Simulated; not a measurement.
# La2S2F2, r2SCAN: a self-consistent calculation at fixed positions

Program: an electronic-structure code (development build), plane waves with its own PAW datasets. The cell is a known structure type with other elements put in, at an estimated volume, with no exact symmetry. It was generated, and needn't be a real material.

## Input

Lengths are in Å, energies in eV and positions fractional. Keys for the starting density, mixing and convergence are left out.

```yaml
crystal:
  lattice:
    - [4.12916686, 0.00445453, -0.04430993]
    - [0.00445453, 3.98690964, -0.06381571]
    - [-0.07674681, -0.11053343, 7.24149758]
  atoms:
    - { symbol: La, position: [0.228591, 0.229172, 0.239372] }
    - { symbol: La, position: [0.747867, 0.739613, 0.774099] }
    - { symbol: S, position: [0.260601, 0.255373, 0.661591] }
    - { symbol: S, position: [0.758902, 0.737872, 0.335034] }
    - { symbol: F, position: [0.738888, 0.256553, 0.998578] }
    - { symbol: F, position: [0.241383, 0.764102, 0.001145] }
kpoints:
  mp_grid: { grid: [4, 5, 3], shift: [0.5, 0.5, 0.0] }
magnetization:
  spin_polarized: false
scf:
  occupations: { method: fermi_dirac }
  lower_state_search: "off"
hamiltonian:
  pseudopotentials: { kind: paw }
  xc: r2scan
basis:
  ecutwfc: 500
```

## Result

- Free energy: -15975.2002 eV per cell, -2662.5334 eV per atom (its zero depends on the PAW datasets)
- Energy extrapolated to zero smearing: -15975.2002 eV per cell
- Valence electrons: 48
- k-points at the start of the run: 30
- Spin: not polarised

Electrons near each atom are the smooth valence density's integral over a sphere (radii in Å: La 1.40, S 1.32, F 0.96). The spheres may overlap, only waves up to 11 Å⁻¹ are summed, and the values aren't ionic charges.

| Atom | Electrons |
|---|---|
| La 1 | 8.07 |
| La 2 | 8.05 |
| S 3 | 5.42 |
| S 4 | 5.43 |
| F 5 | 6.73 |
| F 6 | 6.74 |

Long-wave Fourier components of the smooth valence density, as its integral over the cell times exp(-iG·r), in electrons:

| h k l | d, Å | Re | Im |
|---|---|---|---|
| 0 0 1 | 7.238 | 9.88 | -0.13 |
| 1 0 0 | 4.128 | 0.59 | 0.04 |
| 0 1 0 | 3.986 | 0.23 | 0.00 |
| 1 0 -1 | 3.619 | 4.25 | 1.67 |
| 0 0 2 | 3.619 | -1.48 | 0.81 |
| 1 0 1 | 3.554 | -4.22 | -0.65 |
| 0 1 -1 | 3.538 | 4.45 | 1.35 |
| 0 1 1 | 3.446 | -3.36 | -0.38 |
| 1 1 0 | 2.870 | -1.42 | -1.07 |
| 1 -1 0 | 2.865 | 1.60 | -1.96 |
| 1 0 -2 | 2.751 | 5.16 | -0.18 |
| 0 1 -2 | 2.722 | 5.32 | 0.21 |
| 1 1 -1 | 2.703 | 12.8 | -0.22 |
| 1 0 2 | 2.693 | -5.87 | 0.17 |

This state isn't known to be the ground state.
